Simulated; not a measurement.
# O6V4, a composed functional: a self-consistent calculation at fixed positions

Program: an electronic-structure code (development build), plane waves with its own PAW datasets. The cell is strained, with displaced atoms. It was generated, and needn't be a real material.

## Input

Lengths are in Å, energies in eV and positions fractional. Keys for the starting density, mixing and convergence are left out.

```yaml
crystal:
  lattice:
    - [4.31524317, 2.50732031, -0.00101687]
    - [4.31577146, -2.50822861, -0.00165715]
    - [5.59299752, -0.00118326, -4.6662429]
  atoms:
    - { symbol: O, position: [0.19104096, 0.49736482, 0.25074265] }
    - { symbol: O, position: [0.5070602, 0.80814633, 0.24838663] }
    - { symbol: O, position: [0.79988576, 0.4914854, 0.75957537] }
    - { symbol: O, position: [0.49973431, 0.1870649, 0.74495067] }
    - { symbol: O, position: [0.183719, 0.80743042, 0.75283386] }
    - { symbol: O, position: [0.80867489, 0.1966231, 0.24425413] }
    - { symbol: V, position: [0.76291054, 0.77769494, 0.9557709] }
    - { symbol: V, position: [0.22410884, 0.21303694, 0.55560378] }
    - { symbol: V, position: [0.22460531, 0.22323366, 0.05165292] }
    - { symbol: V, position: [0.77394875, 0.76555023, 0.46503775] }
kpoints:
  mp_grid: { grid: [5, 5, 4], shift: [0.5, 0.5, 0.0] }
magnetization:
  spin_polarized: false
scf:
  occupations: { method: fermi_dirac, width: 0.0181 }
  lower_state_search: "off"
hamiltonian:
  pseudopotentials: { kind: paw }
  xc: { exchange: slater, correlation: lyp }
basis:
  ecutwfc: 420
```

## Result

- Free energy: -14636.2780 eV per cell, -1463.6278 eV per atom (its zero depends on the PAW datasets)
- Energy extrapolated to zero smearing: -14636.2738 eV per cell
- Valence electrons: 88
- k-points at the start of the run: 51
- Spin: not polarised

Electrons near each atom are the smooth valence density's integral over a sphere (radii in Å: O 0.95, V 1.40). The spheres may overlap, only waves up to 11 Å⁻¹ are summed, and the values aren't ionic charges.

| Atom | Electrons |
|---|---|
| O 1 | 5.66 |
| O 2 | 5.70 |
| O 3 | 5.72 |
| O 4 | 5.65 |
| O 5 | 6.24 |
| O 6 | 6.14 |
| V 7 | 14.50 |
| V 8 | 14.49 |
| V 9 | 14.27 |
| V 10 | 14.29 |

Long-wave Fourier components of the smooth valence density, as its integral over the cell times exp(-iG·r), in electrons:

| h k l | d, Å | Re | Im |
|---|---|---|---|
| 0 0 1 | 4.665 | 0.39 | 0.81 |
| 1 1 1 | 4.162 | 0.05 | 0.07 |
| 0 1 1 | 4.122 | -0.19 | 0.47 |
| 1 0 1 | 4.121 | -0.86 | 0.13 |
| 1 0 0 | 3.714 | 2.47 | 0.49 |
| 0 1 0 | 3.714 | 3.57 | -0.16 |
| 1 1 2 | 3.617 | -37.9 | 1.04 |
| 1 1 0 | 2.764 | -27.3 | -1.70 |
| 0 1 2 | 2.700 | -10.7 | 0.26 |
| 1 0 2 | 2.700 | -11.0 | 1.00 |
| 1 -1 0 | 2.508 | 17.6 | -0.36 |
| 1 2 2 | 2.495 | -7.82 | -0.41 |
| 2 1 2 | 2.494 | -8.19 | -0.33 |
| 1 0 -1 | 2.370 | -0.10 | 0.27 |

This state isn't known to be the ground state.
